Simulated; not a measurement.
# TlSc3B, PBE: a self-consistent calculation at fixed positions

Program: an electronic-structure code (development build), plane waves with its own PAW datasets. The cell is strained, with displaced atoms. It was generated, and needn't be a real material.

## Input

Lengths are in Å, energies in eV and positions fractional. Keys for the starting density, mixing and convergence are left out.

```yaml
crystal:
  lattice:
    - [4.47422, 0.001741, 0.014179]
    - [0.001741, 4.551549, -0.034408]
    - [0.014179, -0.034408, 4.546491]
  atoms:
    - { symbol: Tl, position: [0.010831, 0.974555, 0.001138] }
    - { symbol: Sc, position: [0.990081, 0.475506, 0.513442] }
    - { symbol: Sc, position: [0.485406, 0.006806, 0.528221] }
    - { symbol: Sc, position: [0.500077, 0.504716, 0.98141] }
    - { symbol: B, position: [0.511058, 0.488207, 0.504243] }
kpoints:
  mp_grid: { grid: [4, 4, 4], shift: [0.5, 0.5, 0.5] }
magnetization:
  spin_polarized: false
scf:
  occupations: { method: fermi_dirac }
  lower_state_search: "off"
hamiltonian:
  pseudopotentials: { kind: paw }
  xc: pbe
basis:
  ecutwfc: 420
```

## Result

- Free energy: -18008.7913 eV per cell, -3601.7583 eV per atom (its zero depends on the PAW datasets)
- Energy extrapolated to zero smearing: -18008.7289 eV per cell
- Valence electrons: 49
- k-points at the start of the run: 32
- Spin: not polarised

Electrons near each atom are the smooth valence density's integral over a sphere (radii in Å: Tl 1.40, Sc 1.40, B 1.15). The spheres may overlap, only waves up to 11 Å⁻¹ are summed, and the values aren't ionic charges.

| Atom | Electrons |
|---|---|
| Tl 1 | 11.48 |
| Sc 2 | 9.77 |
| Sc 3 | 9.73 |
| Sc 4 | 9.74 |
| B 5 | 3.10 |

Long-wave Fourier components of the smooth valence density, as its integral over the cell times exp(-iG·r), in electrons:

| h k l | d, Å | Re | Im |
|---|---|---|---|
| 0 1 0 | 4.551 | -1.03 | -0.04 |
| 0 0 1 | 4.546 | -0.90 | 3.18 |
| 1 0 0 | 4.474 | -1.00 | -0.71 |
| 0 1 -1 | 3.241 | 2.38 | 3.14 |
| 1 0 1 | 3.199 | 2.49 | -1.96 |
| 0 1 1 | 3.192 | 2.57 | 2.51 |
| 1 1 0 | 3.192 | 2.61 | -1.25 |
| 1 -1 0 | 3.189 | 2.35 | -2.04 |
| 1 0 -1 | 3.179 | 2.32 | 1.05 |
| 1 -1 1 | 2.630 | 21.2 | -1.52 |
| 1 1 -1 | 2.620 | 20.9 | 2.60 |
| 1 1 1 | 2.605 | 21.1 | 1.03 |
| 1 -1 -1 | 2.592 | 20.7 | 0.05 |
| 0 2 0 | 2.276 | 19.4 | 2.43 |

This state isn't known to be the ground state.
